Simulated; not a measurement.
# OsCNH3, r2SCAN: a self-consistent calculation at fixed positions

Program: an electronic-structure code (development build), plane waves with its own PAW datasets. The system is an isolated atom, molecule or cluster in a periodic box.

## Input

Lengths are in Å, energies in eV and positions fractional. Keys for the starting density, mixing and convergence are left out.

```yaml
crystal:
  lattice:
    - [12.99157, 0.0, 0.0]
    - [0.0, 12.99157, 0.0]
    - [0.0, 0.0, 12.99157]
  atoms:
    - { symbol: Os, position: [0.5, 0.5, 0.5] }
    - { symbol: C, position: [0.590165788, 0.590165788, 0.590165788] }
    - { symbol: "N", position: [0.641716624, 0.641716624, 0.641716624] }
    - { symbol: H, position: [0.575089256, 0.424910744, 0.424910744] }
    - { symbol: H, position: [0.424910744, 0.575089256, 0.424910744] }
    - { symbol: H, position: [0.424910744, 0.424910744, 0.575089256] }
kpoints:
  mp_grid: { grid: [1, 1, 1], shift: [0.0, 0.0, 0.0] }
magnetization:
  spin_polarized: false
scf:
  occupations: { method: fermi_dirac }
  lower_state_search: "off"
hamiltonian:
  pseudopotentials: { kind: paw }
  xc: r2scan
basis:
  ecutwfc: 500
```

## Result

- Free energy: -12076.0733 eV per cell, -2012.6789 eV per atom (its zero depends on the PAW datasets)
- Energy extrapolated to zero smearing: -12076.0732 eV per cell
- Valence electrons: 28
- k-points at the start of the run: 1
- Spin: not polarised

Electrons near each atom are the smooth valence density's integral over a sphere (radii in Å: Os 1.40, C 1.06, N 1.02, H 0.66). The spheres may overlap, only waves up to 11 Å⁻¹ are summed, and the values aren't ionic charges.

| Atom | Electrons |
|---|---|
| Os 1 | 14.87 |
| C 2 | 4.69 |
| N 3 | 5.22 |
| H 4 | 0.66 |
| H 5 | 0.66 |
| H 6 | 0.66 |

Long-wave Fourier components of the smooth valence density, as its integral over the cell times exp(-iG·r), in electrons:

| h k l | d, Å | Re | Im |
|---|---|---|---|
| 0 0 1 | 12.992 | -24.3 | 5.63 |
| 0 1 0 | 12.992 | -24.3 | 5.63 |
| 1 0 0 | 12.992 | -24.3 | 5.63 |
| 0 1 1 | 9.186 | 17.7 | -7.48 |
| 0 1 -1 | 9.186 | 25.5 | 0.00 |
| 1 0 1 | 9.186 | 17.7 | -7.48 |
| 1 0 -1 | 9.186 | 25.5 | 0.00 |
| 1 1 0 | 9.186 | 17.7 | -7.48 |
| 1 -1 0 | 9.186 | 25.5 | 0.00 |
| 1 1 1 | 7.501 | -12.0 | 4.44 |
| 1 1 -1 | 7.501 | -22.2 | 5.67 |
| 1 -1 1 | 7.501 | -22.2 | 5.67 |
| 1 -1 -1 | 7.501 | -22.2 | -5.67 |
| 0 0 2 | 6.496 | 15.9 | -7.07 |

This state isn't known to be the ground state.
